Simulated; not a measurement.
# F12K2Nb2S, PBE: a self-consistent calculation at fixed positions

Program: an electronic-structure code (development build), plane waves with its own PAW datasets. The cell is a crystal's, with a point defect. It was generated, and needn't be a real material.

## Input

Lengths are in Å, energies in eV and positions fractional. Keys for the starting density, mixing and convergence are left out.

```yaml
crystal:
  lattice:
    - [5.313129, 0.023686, -0.013947]
    - [0.023686, 5.576663, -0.025274]
    - [-0.027059, -0.049035, 10.270873]
  atoms:
    - { symbol: F, position: [0.265811, 0.137809, 0.109377] }
    - { symbol: F, position: [0.129948, 0.709437, 0.877374] }
    - { symbol: F, position: [0.737205, 0.872797, 0.113949] }
    - { symbol: F, position: [0.881232, 0.289163, 0.895555] }
    - { symbol: F, position: [0.720998, 0.133499, 0.600452] }
    - { symbol: F, position: [0.860123, 0.719531, 0.392434] }
    - { symbol: F, position: [0.298799, 0.862982, 0.620899] }
    - { symbol: F, position: [0.138317, 0.282228, 0.386654] }
    - { symbol: F, position: [0.288231, 0.727184, 0.25411] }
    - { symbol: F, position: [0.726697, 0.718457, 0.752771] }
    - { symbol: F, position: [0.702235, 0.275563, 0.250133] }
    - { symbol: F, position: [0.28413, 0.284504, 0.749218] }
    - { symbol: K, position: [0.480139, 0.481781, 0.001238] }
    - { symbol: K, position: [0.487385, 0.501156, 0.489299] }
    - { symbol: Nb, position: [0.016762, 0.999227, 0.247551] }
    - { symbol: Nb, position: [0.968533, 0.998034, 0.751182] }
    - { symbol: S, position: [0.48294, 0.093806, 0.292238] }
kpoints:
  mp_grid: { grid: [4, 3, 2], shift: [0.5, 0.5, 0.0] }
magnetization:
  spin_polarized: false
scf:
  occupations: { method: fermi_dirac }
  lower_state_search: "off"
hamiltonian:
  pseudopotentials: { kind: paw }
  xc: pbe
basis:
  ecutwfc: 420
```

## Result

- Free energy: -22785.5541 eV per cell, -1340.3267 eV per atom (its zero depends on the PAW datasets)
- Energy extrapolated to zero smearing: -22785.4708 eV per cell
- Valence electrons: 134
- k-points at the start of the run: 12
- Spin: not polarised

Electrons near each atom are the smooth valence density's integral over a sphere (radii in Å: F 0.96, K 1.40, Nb 1.40, S 1.32). The spheres may overlap, only waves up to 11 Å⁻¹ are summed, and the values aren't ionic charges.

| Atom | Electrons |
|---|---|
| F 1 | 6.68 |
| F 2 | 6.60 |
| F 3 | 6.63 |
| F 4 | 6.59 |
| F 5 | 6.59 |
| F 6 | 6.61 |
| F 7 | 6.58 |
| F 8 | 6.63 |
| F 9 | 6.64 |
| F 10 | 6.62 |
| F 11 | 6.80 |
| F 12 | 6.59 |
| K 13 | 7.83 |
| K 14 | 7.86 |
| Nb 15 | 10.98 |
| Nb 16 | 10.65 |
| S 17 | 5.83 |

Long-wave Fourier components of the smooth valence density, as its integral over the cell times exp(-iG·r), in electrons:

| h k l | d, Å | Re | Im |
|---|---|---|---|
| 0 0 1 | 10.270 | -1.57 | -5.66 |
| 0 1 0 | 5.576 | 16.3 | -3.07 |
| 1 0 0 | 5.313 | 8.26 | -1.39 |
| 0 0 2 | 5.135 | -26.1 | 3.61 |
| 0 1 -1 | 4.920 | 2.31 | 3.59 |
| 0 1 1 | 4.882 | -4.46 | -5.30 |
| 1 0 -1 | 4.729 | 5.65 | -5.42 |
| 1 0 1 | 4.709 | 1.18 | 3.90 |
| 1 1 0 | 3.863 | 18.0 | 5.00 |
| 1 -1 0 | 3.830 | 21.2 | -0.23 |
| 0 1 -2 | 3.795 | -24.5 | 19.0 |
| 0 1 2 | 3.760 | -23.7 | -22.3 |
| 1 0 -2 | 3.702 | -17.6 | -16.2 |
| 1 0 2 | 3.683 | -16.5 | 18.4 |

This state isn't known to be the ground state.
